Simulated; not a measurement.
# Cl6Sc2Cs2, PBEsol: a self-consistent calculation at fixed positions

Program: an electronic-structure code (development build), plane waves with its own PAW datasets. The cell is strained, with displaced atoms. It was generated, and needn't be a real material.

## Input

Lengths are in Å, energies in eV and positions fractional. Keys for the starting density, mixing and convergence are left out.

```yaml
crystal:
  lattice:
    - [7.393771, -0.030908, -0.087096]
    - [-3.723653, 6.424138, 0.130485]
    - [-0.071632, 0.082563, 6.135248]
  atoms:
    - { symbol: Cl, position: [0.197617, 0.851198, 0.265515] }
    - { symbol: Cl, position: [0.334907, 0.17491, 0.735419] }
    - { symbol: Cl, position: [0.124832, 0.324122, 0.257203] }
    - { symbol: Cl, position: [0.786293, 0.150703, 0.742198] }
    - { symbol: Cl, position: [0.656802, 0.799232, 0.235958] }
    - { symbol: Cl, position: [0.807882, 0.666118, 0.720571] }
    - { symbol: Sc, position: [0.996241, 0.995169, 0.999216] }
    - { symbol: Sc, position: [0.982006, 0.991671, 0.489756] }
    - { symbol: Cs, position: [0.31557, 0.650663, 0.748307] }
    - { symbol: Cs, position: [0.661757, 0.332387, 0.255237] }
kpoints:
  mp_grid: { grid: [3, 3, 3], shift: [0.5, 0.5, 0.0] }
magnetization:
  spin_polarized: false
scf:
  occupations: { method: gaussian, width: 0.0294 }
  lower_state_search: "off"
hamiltonian:
  pseudopotentials: { kind: paw }
  xc: pbesol
basis:
  ecutwfc: 420
```

## Result

- Free energy: -21778.6937 eV per cell, -2177.8694 eV per atom (its zero depends on the PAW datasets)
- Energy extrapolated to zero smearing: -21778.6937 eV per cell
- Valence electrons: 82
- k-points at the start of the run: 14
- Spin: not polarised

Electrons near each atom are the smooth valence density's integral over a sphere (radii in Å: Cl 1.28, Sc 1.40, Cs 1.40). The spheres may overlap, only waves up to 11 Å⁻¹ are summed, and the values aren't ionic charges.

| Atom | Electrons |
|---|---|
| Cl 1 | 6.19 |
| Cl 2 | 6.20 |
| Cl 3 | 6.23 |
| Cl 4 | 6.18 |
| Cl 5 | 6.22 |
| Cl 6 | 6.23 |
| Sc 7 | 9.51 |
| Sc 8 | 9.61 |
| Cs 9 | 6.68 |
| Cs 10 | 6.68 |

Long-wave Fourier components of the smooth valence density, as its integral over the cell times exp(-iG·r), in electrons:

| h k l | d, Å | Re | Im |
|---|---|---|---|
| 1 -1 0 | 6.425 | 17.4 | 0.62 |
| 0 1 0 | 6.407 | 17.5 | 0.52 |
| 1 0 0 | 6.381 | 15.8 | 2.26 |
| 0 0 1 | 6.132 | -2.58 | -0.61 |
| 1 -1 -1 | 4.513 | -0.08 | 1.10 |
| 0 1 1 | 4.491 | 0.28 | -0.50 |
| 1 0 -1 | 4.436 | -0.26 | 1.44 |
| 1 0 1 | 4.407 | -0.93 | -2.47 |
| 0 1 -1 | 4.372 | 0.03 | 0.42 |
| 1 -1 1 | 4.363 | 0.04 | 1.04 |
| 1 -2 0 | 3.711 | 14.2 | -3.64 |
| 2 -1 0 | 3.696 | 14.2 | 4.97 |
| 1 1 0 | 3.686 | 14.0 | -0.05 |
| 1 -2 -1 | 3.225 | 2.38 | -0.17 |

This state isn't known to be the ground state.
